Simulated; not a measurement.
# Sn2P2O6H2, PBE: a self-consistent calculation at fixed positions

Program: an electronic-structure code (development build), plane waves with its own PAW datasets. The cell comes from a database entry, at a slightly scaled volume.

## Input

Lengths are in Å, energies in eV and positions fractional. Keys for the starting density, mixing and convergence are left out.

```yaml
crystal:
  lattice:
    - [4.696941, 0.0, 4.039928]
    - [3.558832, -6.210012, 0.0]
    - [2.420722, 0.0, -4.039928]
  atoms:
    - { symbol: Sn, position: [0.75608, 0.27076, 0.82781] }
    - { symbol: Sn, position: [0.02684, 0.72924, 0.59857] }
    - { symbol: P, position: [0.36444, 0.27832, 0.25664] }
    - { symbol: P, position: [0.64276, 0.72168, 0.03496] }
    - { symbol: O, position: [0.5957, 0.1586, 0.1785] }
    - { symbol: O, position: [0.7543, 0.8414, 0.8371] }
    - { symbol: O, position: [0.1453, 0.4368, 0.9722] }
    - { symbol: O, position: [0.5821, 0.5632, 0.909] }
    - { symbol: O, position: [0.4087, 0.3864, 0.4878] }
    - { symbol: O, position: [0.7951, 0.6136, 0.3742] }
    - { symbol: H, position: [0.266069, 0.142695, 0.379475] }
    - { symbol: H, position: [0.408764, 0.857305, 0.02217] }
kpoints:
  mp_grid: { grid: [4, 3, 4], shift: [0.0, 0.0, 0.0] }
magnetization:
  spin_polarized: false
scf:
  occupations: { method: fermi_dirac }
  lower_state_search: "off"
hamiltonian:
  pseudopotentials: { kind: paw }
  xc: pbe
basis:
  ecutwfc: 420
```

## Result

- Free energy: -16999.2574 eV per cell, -1416.6048 eV per atom (its zero depends on the PAW datasets)
- Energy extrapolated to zero smearing: -16999.2574 eV per cell
- Valence electrons: 76
- k-points at the start of the run: 26
- Spin: not polarised

Electrons near each atom are the smooth valence density's integral over a sphere (radii in Å: Sn 1.40, P 1.39, O 0.95, H 0.66). The spheres may overlap, only waves up to 11 Å⁻¹ are summed, and the values aren't ionic charges.

| Atom | Electrons |
|---|---|
| Sn 1 | 12.14 |
| Sn 2 | 12.14 |
| P 3 | 8.76 |
| P 4 | 8.76 |
| O 5 | 5.89 |
| O 6 | 5.89 |
| O 7 | 5.90 |
| O 8 | 5.90 |
| O 9 | 5.89 |
| O 10 | 5.89 |
| H 11 | 0.79 |
| H 12 | 0.79 |

Long-wave Fourier components of the smooth valence density, as its integral over the cell times exp(-iG·r), in electrons:

| h k l | d, Å | Re | Im |
|---|---|---|---|
| 0 1 0 | 6.210 | -16.1 | 0.00 |
| 1 0 0 | 5.479 | -2.54 | 17.5 |
| 1 1 0 | 5.479 | -2.54 | 17.5 |
| 0 0 1 | 4.348 | 4.94 | 10.4 |
| 0 1 1 | 4.348 | -4.94 | -10.4 |
| 1 2 0 | 3.426 | 1.84 | -9.79 |
| 1 -1 0 | 3.426 | 1.84 | -9.79 |
| 1 1 -1 | 3.386 | 1.47 | -20.1 |
| 1 -1 -1 | 3.386 | -1.47 | 20.1 |
| 0 2 0 | 3.105 | -15.7 | 0.00 |
| 0 1 -1 | 3.090 | 5.27 | -5.15 |
| 0 2 1 | 3.090 | -5.27 | -5.15 |
| 2 1 0 | 3.053 | 2.25 | 10.2 |
| 1 0 1 | 2.999 | -14.0 | 15.1 |

This state isn't known to be the ground state.
